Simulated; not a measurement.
# K4P4Na2In2, PBE: a self-consistent calculation at fixed positions

Program: an electronic-structure code (development build), plane waves with its own PAW datasets. The cell is strained, with displaced atoms. It was generated, and needn't be a real material.

## Input

Lengths are in Å, energies in eV and positions fractional. Keys for the starting density, mixing and convergence are left out.

```yaml
crystal:
  lattice:
    - [-0.065096, 0.016528, 6.700174]
    - [6.432352, -0.151041, -0.065308]
    - [3.079529, 7.487469, -3.364166]
  atoms:
    - { symbol: K, position: [0.798634, 0.433724, 0.625916] }
    - { symbol: K, position: [0.170438, 0.593926, 0.352324] }
    - { symbol: K, position: [0.645635, 0.060185, 0.330364] }
    - { symbol: K, position: [0.352473, 0.905639, 0.663698] }
    - { symbol: P, position: [0.586145, 0.582606, 0.220287] }
    - { symbol: P, position: [0.422329, 0.347201, 0.821697] }
    - { symbol: P, position: [0.893276, 0.835999, 0.815818] }
    - { symbol: P, position: [0.110011, 0.164517, 0.205784] }
    - { symbol: Na, position: [0.251405, 0.988361, 0.003817] }
    - { symbol: Na, position: [0.763648, 0.990137, 0.013397] }
    - { symbol: In, position: [0.759855, 0.528199, 0.98497] }
    - { symbol: In, position: [0.260107, 0.47529, 0.001092] }
kpoints:
  mp_grid: { grid: [3, 3, 3], shift: [0.0, 0.0, 0.5] }
magnetization:
  spin_polarized: false
scf:
  occupations: { method: fermi_dirac }
  lower_state_search: "off"
hamiltonian:
  pseudopotentials: { kind: paw }
  xc: pbe
basis:
  ecutwfc: 420
```

## Result

- Free energy: -23346.7102 eV per cell, -1945.5592 eV per atom (its zero depends on the PAW datasets)
- Energy extrapolated to zero smearing: -23346.7096 eV per cell
- Valence electrons: 100
- k-points at the start of the run: 14
- Spin: not polarised

Electrons near each atom are the smooth valence density's integral over a sphere (radii in Å: K 1.40, P 1.39, Na 1.40, In 1.40). The spheres may overlap, only waves up to 11 Å⁻¹ are summed, and the values aren't ionic charges.

| Atom | Electrons |
|---|---|
| K 1 | 7.85 |
| K 2 | 7.84 |
| K 3 | 7.86 |
| K 4 | 7.85 |
| P 5 | 4.40 |
| P 6 | 4.43 |
| P 7 | 4.45 |
| P 8 | 4.36 |
| Na 9 | 8.41 |
| Na 10 | 8.44 |
| In 11 | 11.52 |
| In 12 | 11.51 |

Long-wave Fourier components of the smooth valence density, as its integral over the cell times exp(-iG·r), in electrons:

| h k l | d, Å | Re | Im |
|---|---|---|---|
| 0 0 1 | 7.565 | 27.7 | -1.41 |
| 1 0 0 | 6.135 | -3.41 | 0.62 |
| 1 0 -1 | 6.116 | 3.07 | -0.09 |
| 0 1 0 | 6.015 | -7.19 | 2.50 |
| 0 1 1 | 5.820 | -6.00 | -1.66 |
| 1 -1 -1 | 4.684 | 4.77 | -0.38 |
| 1 1 0 | 4.593 | -2.33 | 0.44 |
| 0 1 -1 | 4.059 | -0.19 | 1.03 |
| 1 -1 0 | 4.049 | -5.88 | -2.33 |
| 1 0 1 | 4.037 | -0.06 | -1.76 |
| 1 0 -2 | 4.021 | 3.04 | 0.20 |
| 1 1 -1 | 3.979 | -12.4 | 2.36 |
| 1 -1 -2 | 3.919 | 8.87 | -1.92 |
| 0 1 2 | 3.882 | -7.63 | -1.84 |

This state isn't known to be the ground state.
